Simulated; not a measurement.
# V4O10, r2SCAN: a self-consistent calculation at fixed positions

Program: an electronic-structure code (development build), plane waves with its own PAW datasets. The cell is strained, with displaced atoms. It was generated, and needn't be a real material.

## Input

Lengths are in Å, energies in eV and positions fractional. Keys for the starting density, mixing and convergence are left out.

```yaml
crystal:
  lattice:
    - [6.93538178, -0.00045687, 0.00463086]
    - [-0.00022938, 3.51897459, -0.00014222]
    - [-0.00328897, -0.00024976, 6.17863659]
  atoms:
    - { symbol: V, position: [0.11623274, 0.24738449, 0.79849222] }
    - { symbol: V, position: [0.90301919, 0.75415062, 0.1996827] }
    - { symbol: V, position: [0.27514009, 0.25230689, 0.24826317] }
    - { symbol: V, position: [0.70835964, 0.75613246, 0.74310631] }
    - { symbol: O, position: [0.81182316, 0.71353131, 0.43842956] }
    - { symbol: O, position: [0.16354638, 0.21952508, 0.5633311] }
    - { symbol: O, position: [0.97940812, 0.25163342, 0.13348861] }
    - { symbol: O, position: [0.03134883, 0.75853524, 0.84597147] }
    - { symbol: O, position: [0.49240914, 0.24768755, 0.32516453] }
    - { symbol: O, position: [0.51071906, 0.72428641, 0.67327391] }
    - { symbol: O, position: [0.30035527, 0.24678816, 0.94759616] }
    - { symbol: O, position: [0.69129185, 0.73813826, 0.05647341] }
    - { symbol: O, position: [0.19864752, 0.72002095, 0.28499819] }
    - { symbol: O, position: [0.8004081, 0.28216527, 0.7507156] }
kpoints:
  mp_grid: { grid: [3, 5, 3], shift: [0.5, 0.5, 0.0] }
magnetization:
  spin_polarized: false
scf:
  occupations: { method: fermi_dirac }
  lower_state_search: "off"
hamiltonian:
  pseudopotentials: { kind: paw }
  xc: r2scan
basis:
  ecutwfc: 500
```

## Result

- Free energy: -17360.1622 eV per cell, -1240.0116 eV per atom (its zero depends on the PAW datasets)
- Energy extrapolated to zero smearing: -17360.1621 eV per cell
- Valence electrons: 112
- k-points at the start of the run: 23
- Spin: not polarised

Electrons near each atom are the smooth valence density's integral over a sphere (radii in Å: V 1.40, O 0.95). The spheres may overlap, only waves up to 11 Å⁻¹ are summed, and the values aren't ionic charges.

| Atom | Electrons |
|---|---|
| V 1 | 15.59 |
| V 2 | 14.38 |
| V 3 | 14.39 |
| V 4 | 14.88 |
| O 5 | 5.79 |
| O 6 | 5.99 |
| O 7 | 5.83 |
| O 8 | 5.81 |
| O 9 | 5.69 |
| O 10 | 6.00 |
| O 11 | 5.93 |
| O 12 | 5.72 |
| O 13 | 5.81 |
| O 14 | 5.77 |

Long-wave Fourier components of the smooth valence density, as its integral over the cell times exp(-iG·r), in electrons:

| h k l | d, Å | Re | Im |
|---|---|---|---|
| 1 0 0 | 6.935 | 18.0 | -1.25 |
| 0 0 1 | 6.179 | 7.35 | 0.53 |
| 1 0 1 | 4.614 | -1.78 | -1.09 |
| 1 0 -1 | 4.613 | 18.3 | 0.50 |
| 0 1 0 | 3.519 | -2.28 | -0.13 |
| 2 0 0 | 3.468 | -14.3 | -4.34 |
| 1 -1 0 | 3.138 | 34.4 | -0.78 |
| 1 1 0 | 3.138 | -33.1 | -2.87 |
| 0 0 2 | 3.089 | -32.6 | 0.37 |
| 0 1 -1 | 3.058 | 1.21 | -2.59 |
| 0 1 1 | 3.058 | 0.03 | -1.16 |
| 2 0 1 | 3.024 | 22.1 | 0.29 |
| 2 0 -1 | 3.024 | -18.8 | 1.73 |
| 1 0 2 | 2.822 | 3.46 | 0.54 |

This state isn't known to be the ground state.
